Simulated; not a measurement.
# ZnH2, a composed functional: a self-consistent calculation at fixed positions

Program: an electronic-structure code (development build), plane waves with its own PAW datasets. The system is an isolated atom, molecule or cluster in a periodic box.

## Input

Lengths are in Å, energies in eV and positions fractional. Keys for the starting density, mixing and convergence are left out.

```yaml
crystal:
  lattice:
    - [11.120133, 0.0, 0.0]
    - [0.0, 12.639633, 0.0]
    - [0.0, 0.0, 10.053384]
  atoms:
    - { symbol: Zn, position: [0.49945422, 0.496028019, 0.498751171] }
    - { symbol: H, position: [0.549093773, 0.603300414, 0.501248829] }
    - { symbol: H, position: [0.450906227, 0.396699586, 0.499558946] }
kpoints:
  mp_grid: { grid: [1, 1, 1], shift: [0, 0, 0] }
magnetization:
  spin_polarized: false
scf:
  occupations: { method: fermi_dirac }
hamiltonian:
  pseudopotentials: { kind: paw }
  xc:
    exchange: pbe
    correlation: pbe
    exx: { coeff: 0.178, omega: 0.121 }
basis:
  ecutwfc: 420
```

## Result

- Free energy: -3349.2150 eV per cell, -1116.4050 eV per atom (its zero depends on the PAW datasets)
- Valence electrons: 14
- k-points at the start of the run: 1
- Spin: not polarised

Electrons near each atom are the smooth valence density's integral over a sphere (radii in Å: Zn 1.40, H 0.66). The spheres may overlap, only waves up to 11 Å⁻¹ are summed, and the values aren't ionic charges.

| Atom | Electrons |
|---|---|
| Zn 1 | 11.57 |
| H 2 | 0.71 |
| H 3 | 0.77 |

Long-wave Fourier components of the smooth valence density, as its integral over the cell times exp(-iG·r), in electrons:

| h k l | d, Å | Re | Im |
|---|---|---|---|
| 0 1 0 | 12.640 | -13.2 | -0.28 |
| 1 0 0 | 11.120 | -13.5 | -0.04 |
| 0 0 1 | 10.053 | -13.5 | -0.08 |
| 1 1 0 | 8.349 | 12.3 | 0.31 |
| 1 -1 0 | 8.349 | 13.2 | -0.23 |
| 0 1 1 | 7.868 | 12.7 | 0.35 |
| 0 1 -1 | 7.868 | 12.7 | 0.19 |
| 1 0 1 | 7.457 | 13.0 | 0.12 |
| 1 0 -1 | 7.457 | 13.0 | -0.04 |
| 1 1 1 | 6.423 | -11.9 | -0.38 |
| 1 1 -1 | 6.423 | -11.9 | -0.22 |
| 1 -1 1 | 6.423 | -12.7 | 0.15 |
| 1 -1 -1 | 6.423 | -12.7 | 0.31 |
| 0 2 0 | 6.320 | 11.1 | 0.52 |

This state isn't known to be the ground state.
